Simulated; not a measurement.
# Ba4Al2As4, r2SCAN: a self-consistent calculation at fixed positions

Program: an electronic-structure code (development build), plane waves with its own PAW datasets. The cell is a known structure type with other elements put in, then strained and with its atoms displaced. It was generated, and needn't be a real material.

## Input

Lengths are in Å, energies in eV and positions fractional. Keys for the starting density, mixing and convergence are left out.

```yaml
crystal:
  lattice:
    - [4.423185, 0.011026, 0.085917]
    - [2.190698, -8.728569, 0.095438]
    - [-0.150658, 0.048561, -8.041439]
  atoms:
    - { symbol: Ba, position: [0.305153, 0.402061, 0.422687] }
    - { symbol: Ba, position: [0.675526, 0.597755, 0.895293] }
    - { symbol: Ba, position: [0.459515, 0.095828, 0.737575] }
    - { symbol: Ba, position: [0.532435, 0.930786, 0.22871] }
    - { symbol: Al, position: [0.095068, 0.803585, 0.574961] }
    - { symbol: Al, position: [0.950474, 0.159034, 0.081151] }
    - { symbol: As, position: [0.040254, 0.896819, 0.916648] }
    - { symbol: As, position: [0.895976, 0.121094, 0.419803] }
    - { symbol: As, position: [0.334024, 0.349684, 0.008541] }
    - { symbol: As, position: [0.700737, 0.655209, 0.494506] }
kpoints:
  mp_grid: { grid: [4, 2, 3], shift: [0.5, 0.5, 0.0] }
magnetization:
  spin_polarized: false
scf:
  occupations: { method: cold, width: 0.0221 }
  lower_state_search: "off"
hamiltonian:
  pseudopotentials: { kind: paw }
  xc: r2scan
basis:
  ecutwfc: 500
```

## Result

- Free energy: -44405.9306 eV per cell, -4440.5931 eV per atom (its zero depends on the PAW datasets)
- Energy extrapolated to zero smearing: -44405.9307 eV per cell
- Valence electrons: 106
- k-points at the start of the run: 12
- Spin: not polarised

Electrons near each atom are the smooth valence density's integral over a sphere (radii in Å: Ba 1.40, Al 1.40, As 1.40). The spheres may overlap, only waves up to 11 Å⁻¹ are summed, and the values aren't ionic charges.

| Atom | Electrons |
|---|---|
| Ba 1 | 7.39 |
| Ba 2 | 7.37 |
| Ba 3 | 7.43 |
| Ba 4 | 7.45 |
| Al 5 | 1.86 |
| Al 6 | 1.89 |
| As 7 | 14.14 |
| As 8 | 14.12 |
| As 9 | 14.05 |
| As 10 | 14.15 |

Long-wave Fourier components of the smooth valence density, as its integral over the cell times exp(-iG·r), in electrons:

| h k l | d, Å | Re | Im |
|---|---|---|---|
| 0 1 0 | 8.733 | 8.45 | -1.97 |
| 0 0 1 | 8.037 | -0.51 | 0.15 |
| 0 1 -1 | 5.950 | 9.60 | -1.91 |
| 0 1 1 | 5.878 | -6.08 | -2.49 |
| 0 2 0 | 4.367 | 3.56 | -1.61 |
| 1 0 0 | 4.291 | -1.33 | 4.54 |
| 1 1 0 | 4.280 | -0.01 | 5.44 |
| 0 0 2 | 4.018 | 31.4 | 25.4 |
| 0 2 -1 | 3.857 | 1.84 | 33.5 |
| 1 1 -1 | 3.842 | 2.70 | 14.9 |
| 1 0 -1 | 3.840 | -3.63 | -22.5 |
| 0 2 1 | 3.817 | 5.02 | 33.9 |
| 1 0 1 | 3.733 | 1.42 | -20.4 |
| 1 1 1 | 3.717 | 1.17 | 16.1 |

This state isn't known to be the ground state.
